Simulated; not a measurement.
# Am2O4, r2SCAN +U: a self-consistent calculation at fixed positions

Program: an electronic-structure code (development build), plane waves with its own PAW datasets. The cell is a known structure type with other elements put in, at an estimated volume. It was generated, and needn't be a real material.

## Input

Lengths are in Å, energies in eV and positions fractional. Keys for the starting density, mixing and convergence are left out.

```yaml
crystal:
  lattice:
    - [2.73281876, 2.73281876, 0.0]
    - [-2.73281876, 2.73281876, 0.0]
    - [0.0, 0.0, 5.46563752]
  atoms:
    - { symbol: Am, position: [0.0, 0.0, 0.0], spin: 5.0 }
    - { symbol: Am, position: [0.5, 0.5, 0.5], spin: 5.0 }
    - { symbol: O, position: [0.5, 0.0, 0.25] }
    - { symbol: O, position: [0.0, 0.5, 0.75] }
    - { symbol: O, position: [0.5, 0.0, 0.75] }
    - { symbol: O, position: [0.0, 0.5, 0.25] }
kpoints:
  mp_grid: { grid: [5, 5, 4], shift: [0.5, 0.5, 0.0] }
magnetization:
  spin_polarized: true
scf:
  occupations: { method: fermi_dirac }
hamiltonian:
  pseudopotentials: { kind: paw }
  xc: r2scan
  hubbard:
    projectors: all-electron-ortho-atomic
    sites: [{ species: Am, l: f, u_eff: 4.76 }]
basis:
  ecutwfc: 500
```

## Result

- Free energy: -33521.1310 eV per cell, -5586.8552 eV per atom (its zero depends on the PAW datasets)
- Energy extrapolated to zero smearing: -33521.1301 eV per cell
- Valence electrons: 58
- k-points at the start of the run: 51 (the crystal's symmetry wasn't imposed)
- Spin: collinear
- Total spin moment of the cell: about 10.0 μB

Electrons near each atom are the smooth valence density's integral over a sphere (radii in Å: Am 1.40, O 0.95). The spheres may overlap, only waves up to 11 Å⁻¹ are summed, and the values aren't ionic charges. The spin moments are the program's own, from other spheres that don't overlap.

| Atom | Electrons | Spin moment, μB |
|---|---|---|
| Am 1 | 14.15 | 4.83 |
| Am 2 | 14.15 | 4.83 |
| O 3 | 5.74 | -0.12 |
| O 4 | 5.74 | -0.12 |
| O 5 | 5.74 | -0.12 |
| O 6 | 5.74 | -0.12 |

Long-wave Fourier components of the smooth valence density, as the integral over the cell of the density times exp(-iG·r), in electrons:

| h k l | d, Å | Re | Im |
|---|---|---|---|
| 0 1 1 | 3.156 | 17.9 | 0.00 |
| 0 1 -1 | 3.156 | 17.9 | 0.00 |
| 1 0 1 | 3.156 | 17.8 | 0.00 |
| 1 0 -1 | 3.156 | 17.8 | 0.00 |
| 0 0 2 | 2.733 | -2.07 | 0.00 |
| 1 1 0 | 2.733 | -2.07 | 0.00 |
| 1 -1 0 | 2.733 | -2.07 | 0.00 |
| 0 2 0 | 1.932 | 19.9 | 0.00 |
| 1 1 2 | 1.932 | 20.0 | 0.00 |
| 1 1 -2 | 1.932 | 20.0 | 0.00 |
| 1 -1 2 | 1.932 | 20.0 | 0.00 |
| 1 -1 -2 | 1.932 | 20.0 | 0.00 |
| 2 0 0 | 1.932 | 20.0 | 0.00 |
| 2 0 1 | 1.822 | 0.06 | 0.00 |

This state isn't known to be the ground state. An open f shell has many self-consistent states, and a run often ends in a higher one.
